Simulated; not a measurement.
# O6Eu3B2Li2, PBE: a self-consistent calculation at fixed positions

Program: an electronic-structure code (development build), plane waves with its own PAW datasets. The cell is a crystal's, with a point defect. It was generated, and needn't be a real material.

## Input

Lengths are in Å, energies in eV and positions fractional. Keys for the starting density, mixing and convergence are left out.

```yaml
crystal:
  lattice:
    - [4.11172, 2.901375, 0.104787]
    - [4.248306, -3.098157, 0.037316]
    - [1.410797, -0.115588, -7.05309]
  atoms:
    - { symbol: O, position: [0.899706, 0.579313, 0.920348] }
    - { symbol: O, position: [0.415287, 0.067717, 0.092376] }
    - { symbol: Eu, position: [0.990571, 0.012551, 0.000955] }
    - { symbol: B, position: [0.483555, 0.222573, 0.215937] }
    - { symbol: B, position: [0.777183, 0.52968, 0.781881] }
    - { symbol: Li, position: [0.53722, 0.74864, 0.025921] }
    - { symbol: Li, position: [0.244396, 0.444565, 0.965744] }
    - { symbol: Eu, position: [0.824872, 0.49171, 0.344916] }
    - { symbol: O, position: [0.510735, 0.621708, 0.777781] }
    - { symbol: O, position: [0.383489, 0.511574, 0.210232] }
    - { symbol: O, position: [0.685403, 0.076617, 0.33884] }
    - { symbol: O, position: [0.934644, 0.320533, 0.665106] }
    - { symbol: Eu, position: [0.16484, 0.823077, 0.495639] }
kpoints:
  mp_grid: { grid: [4, 4, 3], shift: [0.0, 0.0, 0.0] }
magnetization:
  spin_polarized: false
scf:
  occupations: { method: fermi_dirac }
  lower_state_search: "off"
hamiltonian:
  pseudopotentials: { kind: paw }
  xc: pbe
basis:
  ecutwfc: 420
```

## Result

- Free energy: -30415.8404 eV per cell, -2339.6800 eV per atom (its zero depends on the PAW datasets)
- Energy extrapolated to zero smearing: -30414.6575 eV per cell
- Valence electrons: 99
- k-points at the start of the run: 26
- Spin: not polarised

Electrons near each atom are the smooth valence density's integral over a sphere (radii in Å: O 0.95, Eu 1.40, B 1.15, Li 1.40). The spheres may overlap, only waves up to 11 Å⁻¹ are summed, and the values aren't ionic charges.

| Atom | Electrons |
|---|---|
| O 1 | 5.95 |
| O 2 | 5.85 |
| Eu 3 | 14.88 |
| B 4 | 4.95 |
| B 5 | 5.80 |
| Li 6 | 4.60 |
| Li 7 | 4.12 |
| Eu 8 | 14.94 |
| O 9 | 5.94 |
| O 10 | 5.81 |
| O 11 | 5.80 |
| O 12 | 5.76 |
| Eu 13 | 14.81 |

Long-wave Fourier components of the smooth valence density, as its integral over the cell times exp(-iG·r), in electrons:

| h k l | d, Å | Re | Im |
|---|---|---|---|
| 0 0 1 | 7.075 | 4.04 | -13.0 |
| 0 1 0 | 4.941 | -4.79 | 7.14 |
| 1 0 0 | 4.751 | 15.0 | 5.59 |
| 0 1 1 | 4.316 | 2.75 | -7.77 |
| 1 1 0 | 4.110 | 14.4 | -12.5 |
| 1 0 1 | 4.108 | 0.16 | 6.24 |
| 1 1 1 | 3.866 | 3.03 | 6.45 |
| 0 1 -1 | 3.829 | 12.6 | -3.15 |
| 1 0 -1 | 3.798 | -5.52 | -6.46 |
| 0 0 2 | 3.537 | 10.1 | 10.0 |
| 1 1 -1 | 3.307 | -14.0 | 0.95 |
| 0 1 2 | 3.066 | 16.8 | -0.70 |
| 1 -1 0 | 2.997 | -4.24 | -9.71 |
| 1 0 2 | 2.959 | 3.41 | -6.01 |

This state isn't known to be the ground state.
